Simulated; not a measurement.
# S4Na4Be4, r2SCAN: a self-consistent calculation at fixed positions

Program: an electronic-structure code (development build), plane waves with its own PAW datasets. The cell is a known structure type with other elements put in, at an estimated volume. It was generated, and needn't be a real material.

## Input

Lengths are in Å, energies in eV and positions fractional. Keys for the starting density, mixing and convergence are left out.

```yaml
crystal:
  lattice:
    - [6.820301, 0.0, 0.0]
    - [0.0, 4.074586, 0.0]
    - [0.0, 0.0, 7.317676]
  atoms:
    - { symbol: S, position: [0.2214, 0.25, 0.3956] }
    - { symbol: S, position: [0.2786, 0.75, 0.8956] }
    - { symbol: S, position: [0.7214, 0.25, 0.1044] }
    - { symbol: S, position: [0.7786, 0.75, 0.6044] }
    - { symbol: Na, position: [0.353, 0.25, 0.0757] }
    - { symbol: Na, position: [0.147, 0.75, 0.5757] }
    - { symbol: Na, position: [0.853, 0.25, 0.4243] }
    - { symbol: Na, position: [0.647, 0.75, 0.9243] }
    - { symbol: Be, position: [0.4867, 0.25, 0.6847] }
    - { symbol: Be, position: [0.0133, 0.75, 0.1847] }
    - { symbol: Be, position: [0.9867, 0.25, 0.8153] }
    - { symbol: Be, position: [0.5133, 0.75, 0.3153] }
kpoints:
  mp_grid: { grid: [3, 5, 3], shift: [0.5, 0.0, 0.0] }
magnetization:
  spin_polarized: false
scf:
  occupations: { method: fermi_dirac }
  lower_state_search: "off"
hamiltonian:
  pseudopotentials: { kind: paw }
  xc: r2scan
basis:
  ecutwfc: 500
```

## Result

- Free energy: -9947.8503 eV per cell, -828.9875 eV per atom (its zero depends on the PAW datasets)
- Energy extrapolated to zero smearing: -9947.7867 eV per cell
- Valence electrons: 68
- k-points at the start of the run: 12
- Spin: not polarised

Electrons near each atom are the smooth valence density's integral over a sphere (radii in Å: S 1.32, Na 1.40, Be 1.31). The spheres may overlap, only waves up to 11 Å⁻¹ are summed, and the values aren't ionic charges.

| Atom | Electrons |
|---|---|
| S 1 | 5.29 |
| S 2 | 5.29 |
| S 3 | 5.29 |
| S 4 | 5.29 |
| Na 5 | 8.69 |
| Na 6 | 8.69 |
| Na 7 | 8.69 |
| Na 8 | 8.69 |
| Be 9 | 1.14 |
| Be 10 | 1.14 |
| Be 11 | 1.14 |
| Be 12 | 1.14 |

Long-wave Fourier components of the smooth valence density, as its integral over the cell times exp(-iG·r), in electrons:

| h k l | d, Å | Re | Im |
|---|---|---|---|
| 1 0 1 | 4.989 | -17.6 | 0.00 |
| 1 0 -1 | 4.989 | -17.6 | 0.00 |
| 0 0 2 | 3.659 | 18.3 | 0.00 |
| 0 1 1 | 3.560 | -19.0 | 0.00 |
| 0 1 -1 | 3.560 | 19.0 | 0.00 |
| 2 0 0 | 3.410 | -17.3 | 0.00 |
| 1 0 2 | 3.224 | -6.53 | 0.00 |
| 1 0 -2 | 3.224 | 6.53 | 0.00 |
| 1 1 1 | 3.156 | -10.2 | 0.00 |
| 1 1 -1 | 3.156 | -10.2 | 0.00 |
| 1 -1 1 | 3.156 | 10.2 | 0.00 |
| 1 -1 -1 | 3.156 | 10.2 | 0.00 |
| 2 0 1 | 3.091 | 9.28 | 0.00 |
| 2 0 -1 | 3.091 | -9.28 | 0.00 |

This state isn't known to be the ground state.
